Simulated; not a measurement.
# O2B, PBE: a self-consistent calculation at fixed positions

Program: an electronic-structure code (development build), plane waves with its own PAW datasets. The system is an isolated atom, molecule or cluster in a periodic box.

## Input

Lengths are in Å, energies in eV and positions fractional. Keys for the starting density, mixing and convergence are left out.

```yaml
crystal:
  lattice:
    - [11.009712, 0.0, 0.0]
    - [0.0, 11.009712, 0.0]
    - [0.0, 0.0, 11.009712]
  atoms:
    - { symbol: O, position: [0.5, 0.5, 0.5] }
    - { symbol: B, position: [0.613493073, 0.5, 0.534014231] }
    - { symbol: O, position: [0.675716307, 0.606776744, 0.548234069] }
kpoints:
  mp_grid: { grid: [1, 1, 1], shift: [0.0, 0.0, 0.0] }
magnetization:
  spin_polarized: true
scf:
  occupations: { method: fermi_dirac }
hamiltonian:
  pseudopotentials: { kind: paw }
  xc: pbe
basis:
  ecutwfc: 420
```

## Result

- Free energy: -1287.2602 eV per cell, -429.0867 eV per atom (its zero depends on the PAW datasets)
- Energy extrapolated to zero smearing: -1287.2540 eV per cell
- Valence electrons: 15
- k-points at the start of the run: 1
- Spin: collinear
- Total spin moment of the cell: about 1.0 μB

Electrons near each atom are the smooth valence density's integral over a sphere (radii in Å: O 0.95, B 1.15). The spheres may overlap, only waves up to 11 Å⁻¹ are summed, and the values aren't ionic charges. The spin moments are the program's own, from other spheres that don't overlap.

| Atom | Electrons | Spin moment, μB |
|---|---|---|
| O 1 | 5.63 | 0.29 |
| B 2 | 4.45 | -0.03 |
| O 3 | 5.54 | 0.40 |

Long-wave Fourier components of the smooth valence density, as its integral over the cell times exp(-iG·r), in electrons:

| h k l | d, Å | Re | Im |
|---|---|---|---|
| 0 0 1 | 11.010 | -14.2 | 2.29 |
| 0 1 0 | 11.010 | -13.2 | 3.83 |
| 1 0 0 | 11.010 | -10.6 | 6.92 |
| 0 1 1 | 7.785 | 11.4 | -5.37 |
| 0 1 -1 | 7.785 | 13.6 | -1.71 |
| 1 0 1 | 7.785 | 8.22 | -7.55 |
| 1 0 -1 | 7.785 | 12.0 | -5.27 |
| 1 1 0 | 7.785 | 6.35 | -7.20 |
| 1 -1 0 | 7.785 | 13.0 | -3.88 |
| 1 1 1 | 6.356 | -4.18 | 6.63 |
| 1 1 -1 | 6.356 | -8.12 | 6.71 |
| 1 -1 1 | 6.356 | -11.4 | 5.49 |
| 1 -1 -1 | 6.356 | -13.3 | 1.69 |
| 0 0 2 | 5.505 | 11.9 | -3.96 |

This state isn't known to be the ground state.
